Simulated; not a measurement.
# Hf2, a composed functional: a self-consistent calculation at fixed positions

Program: an electronic-structure code (development build), plane waves with its own PAW datasets. The cell matches entry 1539053 of the Crystallography Open Database, at 0.989 times its volume per atom.

## Input

Lengths are in Å, energies in eV and positions fractional. Keys for the starting density, mixing and convergence are left out.

```yaml
crystal:
  lattice:
    - [1.608849, 2.786606, 0.0]
    - [-1.608849, 2.786606, 0.0]
    - [0.0, 0.0, 5.100499]
  atoms:
    - { symbol: Hf, position: [0.3333, 0.3334, 0.25] }
    - { symbol: Hf, position: [0.6666, 0.6667, 0.75] }
kpoints:
  mp_grid: { grid: [6, 6, 4], shift: [0.0, 0.0, 0.5] }
magnetization:
  spin_polarized: false
scf:
  occupations: { method: fermi_dirac }
  lower_state_search: "off"
hamiltonian:
  pseudopotentials: { kind: paw }
  xc: { exchange: b88, correlation: lda }
basis:
  ecutwfc: 420
```

## Result

- Free energy: -31681.2496 eV per cell, -15840.6248 eV per atom (its zero depends on the PAW datasets)
- Energy extrapolated to zero smearing: -31681.2121 eV per cell
- Valence electrons: 52
- k-points at the start of the run: 26
- Spin: not polarised

Electrons near each atom are the smooth valence density's integral over a sphere (radii in Å: Hf 1.40). The spheres may overlap, only waves up to 11 Å⁻¹ are summed, and the values aren't ionic charges.

| Atom | Electrons |
|---|---|
| Hf 1 | 24.02 |
| Hf 2 | 24.02 |

Long-wave Fourier components of the smooth valence density, as its integral over the cell times exp(-iG·r), in electrons:

| h k l | d, Å | Re | Im |
|---|---|---|---|
| 0 1 0 | 2.787 | -16.6 | 0.01 |
| 1 0 0 | 2.787 | -16.6 | -0.01 |
| 1 1 0 | 2.787 | -16.6 | 0.00 |
| 0 0 2 | 2.550 | -30.8 | 0.00 |
| 0 1 1 | 2.445 | -25.7 | 0.01 |
| 0 1 -1 | 2.445 | 25.7 | -0.01 |
| 1 0 1 | 2.445 | -25.7 | -0.01 |
| 1 0 -1 | 2.445 | 25.7 | 0.01 |
| 1 1 1 | 2.445 | 25.7 | 0.00 |
| 1 1 -1 | 2.445 | -25.7 | 0.00 |
| 0 1 2 | 1.881 | 11.4 | 0.00 |
| 0 1 -2 | 1.881 | 11.4 | 0.00 |
| 1 0 2 | 1.881 | 11.4 | 0.00 |
| 1 0 -2 | 1.881 | 11.4 | 0.00 |

This state isn't known to be the ground state.
